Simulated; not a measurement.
# La6Ge6Br4, RPBE: a self-consistent calculation at fixed positions

Program: an electronic-structure code (development build), plane waves with its own PAW datasets. The cell is strained, with displaced atoms. It was generated, and needn't be a real material.

## Input

Lengths are in Å, energies in eV and positions fractional. Keys for the starting density, mixing and convergence are left out.

```yaml
crystal:
  lattice:
    - [0.065964, 4.292517, 0.036876]
    - [9.174938, -2.004292, -0.151223]
    - [1.653671, -0.068856, -10.059261]
  atoms:
    - { symbol: La, position: [0.66993, 0.365703, 0.83616] }
    - { symbol: La, position: [0.315098, 0.622979, 0.140098] }
    - { symbol: Ge, position: [0.083875, 0.182705, 0.728862] }
    - { symbol: Ge, position: [0.885777, 0.806105, 0.274554] }
    - { symbol: La, position: [0.495306, 0.936017, 0.839803] }
    - { symbol: La, position: [0.537375, 0.058157, 0.176932] }
    - { symbol: La, position: [0.375954, 0.773063, 0.500517] }
    - { symbol: La, position: [0.638479, 0.237761, 0.511309] }
    - { symbol: Ge, position: [0.98879, 0.969774, 0.616731] }
    - { symbol: Ge, position: [0.062749, 0.058285, 0.388702] }
    - { symbol: Br, position: [0.318247, 0.618549, 0.870022] }
    - { symbol: Br, position: [0.717528, 0.419771, 0.131948] }
    - { symbol: Ge, position: [0.061362, 0.147661, 0.959438] }
    - { symbol: Ge, position: [0.919245, 0.870949, 0.033541] }
    - { symbol: Br, position: [0.779703, 0.571954, 0.607192] }
    - { symbol: Br, position: [0.24702, 0.457371, 0.386234] }
kpoints:
  mp_grid: { grid: [4, 2, 2], shift: [0.5, 0.5, 0.0] }
magnetization:
  spin_polarized: false
scf:
  occupations: { method: gaussian, width: 0.0111 }
  lower_state_search: "off"
hamiltonian:
  pseudopotentials: { kind: paw }
  xc: rpbe
basis:
  ecutwfc: 420
```

## Result

- Free energy: -74536.3835 eV per cell, -4658.5240 eV per atom (its zero depends on the PAW datasets)
- Energy extrapolated to zero smearing: -74536.3835 eV per cell
- Valence electrons: 178
- k-points at the start of the run: 8
- Spin: not polarised

Electrons near each atom are the smooth valence density's integral over a sphere (radii in Å: La 1.40, Ge 1.40, Br 1.40). The spheres may overlap, only waves up to 11 Å⁻¹ are summed, and the values aren't ionic charges.

| Atom | Electrons |
|---|---|
| La 1 | 8.31 |
| La 2 | 8.38 |
| Ge 3 | 13.31 |
| Ge 4 | 13.08 |
| La 5 | 8.38 |
| La 6 | 8.31 |
| La 7 | 8.27 |
| La 8 | 8.28 |
| Ge 9 | 13.21 |
| Ge 10 | 13.13 |
| Br 11 | 6.26 |
| Br 12 | 6.23 |
| Ge 13 | 13.24 |
| Ge 14 | 13.25 |
| Br 15 | 6.29 |
| Br 16 | 6.26 |

Long-wave Fourier components of the smooth valence density, as the integral over the cell of the density times exp(-iG·r), in electrons:

| h k l | d, Å | Re | Im |
|---|---|---|---|
| 0 0 1 | 10.033 | 2.24 | 1.77 |
| 0 1 0 | 9.061 | 37.8 | -0.80 |
| 0 1 1 | 7.407 | 18.7 | 3.79 |
| 0 1 -1 | 6.201 | -23.7 | -0.56 |
| 0 0 2 | 5.017 | 4.89 | 0.46 |
| 0 1 2 | 4.760 | 15.2 | 2.20 |
| 0 2 0 | 4.530 | 4.82 | -5.04 |
| 0 2 1 | 4.433 | 2.61 | 0.56 |
| 1 0 0 | 4.207 | 32.4 | 1.07 |
| 1 -1 0 | 4.144 | 35.5 | 3.51 |
| 0 1 -2 | 4.093 | -4.27 | -0.03 |
| 1 0 1 | 3.912 | 2.24 | 4.69 |
| 1 -1 -1 | 3.911 | 5.38 | 5.08 |
| 0 2 -1 | 3.880 | -8.67 | 4.48 |

This state isn't known to be the ground state.
